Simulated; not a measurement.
# LiCs2F6Ga, PBE: a self-consistent calculation at fixed positions

Program: an electronic-structure code (development build), plane waves with its own PAW datasets. The cell is a slab in vacuum. It was generated, and needn't be a real material.

## Input

Lengths are in Å, energies in eV and positions fractional. Keys for the starting density, mixing and convergence are left out.

```yaml
crystal:
  lattice:
    - [10.700712, 0.0, 0.0]
    - [0.014932, 5.037788, 0.0]
    - [0.0, 0.0, 20.1867692]
  atoms:
    - { symbol: Li, position: [0.086332, 0.522674, 0.46808494] }
    - { symbol: Cs, position: [0.428042, 0.267224, 0.45411619] }
    - { symbol: Cs, position: [0.763027, 0.744529, 0.46496792] }
    - { symbol: F, position: [0.242694, 0.782464, 0.44562787] }
    - { symbol: F, position: [0.520462, 0.742084, 0.55223641] }
    - { symbol: F, position: [0.054877, 0.787564, 0.52245053] }
    - { symbol: F, position: [0.175986, 0.266889, 0.52785239] }
    - { symbol: F, position: [0.95753, 0.199777, 0.46568589] }
    - { symbol: F, position: [0.666805, 0.205405, 0.55437213] }
    - { symbol: Ga, position: [0.111987, 0.987193, 0.46378222] }
kpoints:
  mp_grid: { grid: [2, 4, 1], shift: [0.5, 0.5, 0.0] }
magnetization:
  spin_polarized: false
scf:
  occupations: { method: fermi_dirac }
hamiltonian:
  pseudopotentials: { kind: paw }
  xc: pbe
basis:
  ecutwfc: 420
efield:
  axis: 3
  dipole_correction: true
```

## Result

- Free energy: -20181.9457 eV per cell, -2018.1946 eV per atom (its zero depends on the PAW datasets)
- Energy extrapolated to zero smearing: -20181.8129 eV per cell
- Valence electrons: 76
- k-points at the start of the run: 4
- Spin: not polarised

Electrons near each atom are the smooth valence density's integral over a sphere (radii in Å: Li 1.40, Cs 1.40, F 0.96, Ga 1.40). The spheres may overlap, only waves up to 11 Å⁻¹ are summed, and the values aren't ionic charges.

| Atom | Electrons |
|---|---|
| Li 1 | 3.58 |
| Cs 2 | 6.66 |
| Cs 3 | 6.66 |
| F 4 | 6.72 |
| F 5 | 6.50 |
| F 6 | 6.82 |
| F 7 | 6.65 |
| F 8 | 6.66 |
| F 9 | 6.50 |
| Ga 10 | 13.47 |

Long-wave Fourier components of the smooth valence density, as its integral over the cell times exp(-iG·r), in electrons:

| h k l | d, Å | Re | Im |
|---|---|---|---|
| 0 0 1 | 20.187 | -72.6 | -4.46 |
| 1 0 0 | 10.701 | 11.4 | -11.6 |
| 0 0 2 | 10.093 | 63.1 | 8.07 |
| 1 0 1 | 9.454 | -15.9 | 7.00 |
| 1 0 -1 | 9.454 | -7.43 | 15.7 |
| 1 0 2 | 7.342 | 20.1 | -2.29 |
| 1 0 -2 | 7.342 | 4.61 | -18.6 |
| 0 0 3 | 6.729 | -49.2 | -10.3 |
| 1 0 3 | 5.696 | -23.1 | -1.97 |
| 1 0 -3 | 5.696 | -3.20 | 20.3 |
| 2 0 0 | 5.350 | 4.00 | -21.4 |
| 2 0 1 | 5.172 | -0.81 | 22.4 |
| 2 0 -1 | 5.172 | -7.28 | 19.2 |
| 0 0 4 | 5.047 | 33.3 | 11.1 |

This state isn't known to be the ground state.
